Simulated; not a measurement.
# Fe2Cl6Ir2, PBE +U: a self-consistent calculation at fixed positions

Program: an electronic-structure code (development build), plane waves with its own PAW datasets. The cell is a known structure type with other elements put in, then strained and with its atoms displaced. It was generated, and needn't be a real material.

## Input

Lengths are in Å, energies in eV and positions fractional. Keys for the starting density, mixing and convergence are left out.

```yaml
crystal:
  lattice:
    - [3.344813, 5.738181, -0.010207]
    - [-3.293448, 5.708525, -0.001459]
    - [-0.007292, -0.005615, 5.489241]
  atoms:
    - { symbol: Fe, position: [0.322023, 0.351076, 0.748254], spin: 4.0 }
    - { symbol: Fe, position: [0.658177, 0.670219, 0.254709], spin: -4.0 }
    - { symbol: Cl, position: [0.161629, 0.166347, 0.247775] }
    - { symbol: Cl, position: [0.843709, 0.317625, 0.749687] }
    - { symbol: Cl, position: [0.695194, 0.157652, 0.249596] }
    - { symbol: Cl, position: [0.847124, 0.829908, 0.745291] }
    - { symbol: Cl, position: [0.155213, 0.689329, 0.258542] }
    - { symbol: Cl, position: [0.321022, 0.832322, 0.746622] }
    - { symbol: Ir, position: [0.988108, 0.010501, 0.007855], spin: 1.0 }
    - { symbol: Ir, position: [0.003878, 0.989412, 0.50273], spin: -1.0 }
kpoints:
  mp_grid: { grid: [3, 3, 4], shift: [0.5, 0.5, 0.5] }
magnetization:
  spin_polarized: true
scf:
  occupations: { method: fermi_dirac }
hamiltonian:
  pseudopotentials: { kind: paw }
  xc: pbe
  hubbard:
    sites: [{ species: Fe, l: d, u: 3.88, j: 0.99 }]
    projectors: all-electron-ortho-atomic
basis:
  ecutwfc: 420
```

## Result

- Free energy: -39301.7035 eV per cell, -3930.1703 eV per atom (its zero depends on the PAW datasets)
- Energy extrapolated to zero smearing: -39301.6397 eV per cell
- Valence electrons: 108
- k-points at the start of the run: 18
- Spin: collinear
- Total spin moment of the cell: about 0.0 μB

Electrons near each atom are the smooth valence density's integral over a sphere (radii in Å: Fe 1.40, Cl 1.28, Ir 1.40). The spheres may overlap, only waves up to 11 Å⁻¹ are summed, and the values aren't ionic charges. The spin moments are the program's own, from other spheres that don't overlap.

| Atom | Electrons | Spin moment, μB |
|---|---|---|
| Fe 1 | 14.83 | 3.13 |
| Fe 2 | 14.83 | -3.16 |
| Cl 3 | 6.36 | -0.01 |
| Cl 4 | 6.42 | 0.01 |
| Cl 5 | 6.55 | -0.01 |
| Cl 6 | 6.40 | 0.01 |
| Cl 7 | 6.50 | -0.01 |
| Cl 8 | 6.37 | 0.01 |
| Ir 9 | 16.62 | 0.00 |
| Ir 10 | 16.68 | 0.00 |

Long-wave Fourier components of the smooth valence density, as its integral over the cell times exp(-iG·r), in electrons:

| h k l | d, Å | Re | Im |
|---|---|---|---|
| 1 0 0 | 5.765 | 23.1 | -0.09 |
| 1 1 0 | 5.723 | 23.1 | 0.60 |
| 0 1 0 | 5.720 | 20.5 | 1.39 |
| 0 0 1 | 5.489 | -1.10 | -0.44 |
| 1 0 -1 | 3.982 | -15.6 | 0.41 |
| 1 0 1 | 3.969 | 15.7 | 1.89 |
| 1 1 -1 | 3.966 | 15.9 | -0.05 |
| 0 1 1 | 3.963 | 14.5 | -4.75 |
| 0 1 -1 | 3.958 | -14.0 | 0.05 |
| 1 1 1 | 3.958 | -15.7 | -0.91 |
| 2 1 0 | 3.321 | 38.0 | 3.27 |
| 1 -1 0 | 3.319 | 37.6 | 3.79 |
| 1 2 0 | 3.295 | 37.5 | -0.71 |
| 2 0 0 | 2.882 | -1.98 | 0.14 |

This state isn't known to be the ground state.
